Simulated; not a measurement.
# InNLu3, HSE06: a self-consistent calculation at fixed positions

Program: an electronic-structure code (development build), plane waves with its own PAW datasets. The cell is a known structure type with other elements put in, at an estimated volume. It was generated, and needn't be a real material.

## Input

Lengths are in Å, energies in eV and positions fractional. Keys for the starting density, mixing and convergence are left out.

```yaml
crystal:
  lattice:
    - [4.576124, 0.0, 0.0]
    - [0.0, 4.576124, 0.0]
    - [0.0, 0.0, 4.576124]
  atoms:
    - { symbol: In, position: [0.0, 0.0, 0.0] }
    - { symbol: "N", position: [0.5, 0.5, 0.5] }
    - { symbol: Lu, position: [0.5, 0.5, 0.0] }
    - { symbol: Lu, position: [0.0, 0.5, 0.5] }
    - { symbol: Lu, position: [0.5, 0.0, 0.5] }
kpoints:
  mp_grid: { grid: [2, 2, 2], shift: [0, 0, 0] }
magnetization:
  spin_polarized: false
scf:
  occupations: { method: fermi_dirac }
hamiltonian:
  pseudopotentials: { kind: paw }
  xc: hse06
basis:
  ecutwfc: 420
```

## Result

The hybrid ran on the mesh above. Its free energy and density were then corrected to a 4×4×4 mesh, by adding the change that a PBE run showed between the two meshes.

- Free energy: -50187.1343 eV per cell, -10037.4269 eV per atom (its zero depends on the PAW datasets)
- Valence electrons: 93
- k-points at the start of the run: 4
- Spin: not polarised

Electrons near each atom are the smooth valence density's integral over a sphere (radii in Å: In 1.40, N 1.02, Lu 1.40). The spheres may overlap, only waves up to 11 Å⁻¹ are summed, and the values aren't ionic charges.

| Atom | Electrons |
|---|---|
| In 1 | 11.70 |
| N 2 | 5.03 |
| Lu 3 | 23.09 |
| Lu 4 | 23.09 |
| Lu 5 | 23.09 |

Long-wave Fourier components of the smooth valence density, as its integral over the cell times exp(-iG·r), in electrons:

| h k l | d, Å | Re | Im |
|---|---|---|---|
| 0 0 1 | 4.576 | -15.0 | 0.00 |
| 0 1 0 | 4.576 | -15.0 | 0.00 |
| 1 0 0 | 4.576 | -15.0 | 0.00 |
| 0 1 1 | 3.236 | -6.13 | 0.00 |
| 0 1 -1 | 3.236 | -6.13 | 0.00 |
| 1 0 1 | 3.236 | -6.13 | 0.00 |
| 1 0 -1 | 3.236 | -6.13 | 0.00 |
| 1 1 0 | 3.236 | -6.13 | 0.00 |
| 1 -1 0 | 3.236 | -6.13 | 0.00 |
| 1 1 1 | 2.642 | 51.1 | 0.00 |
| 1 1 -1 | 2.642 | 51.1 | 0.00 |
| 1 -1 1 | 2.642 | 51.1 | 0.00 |
| 1 -1 -1 | 2.642 | 51.1 | 0.00 |
| 0 0 2 | 2.288 | 51.0 | 0.00 |

This state isn't known to be the ground state.
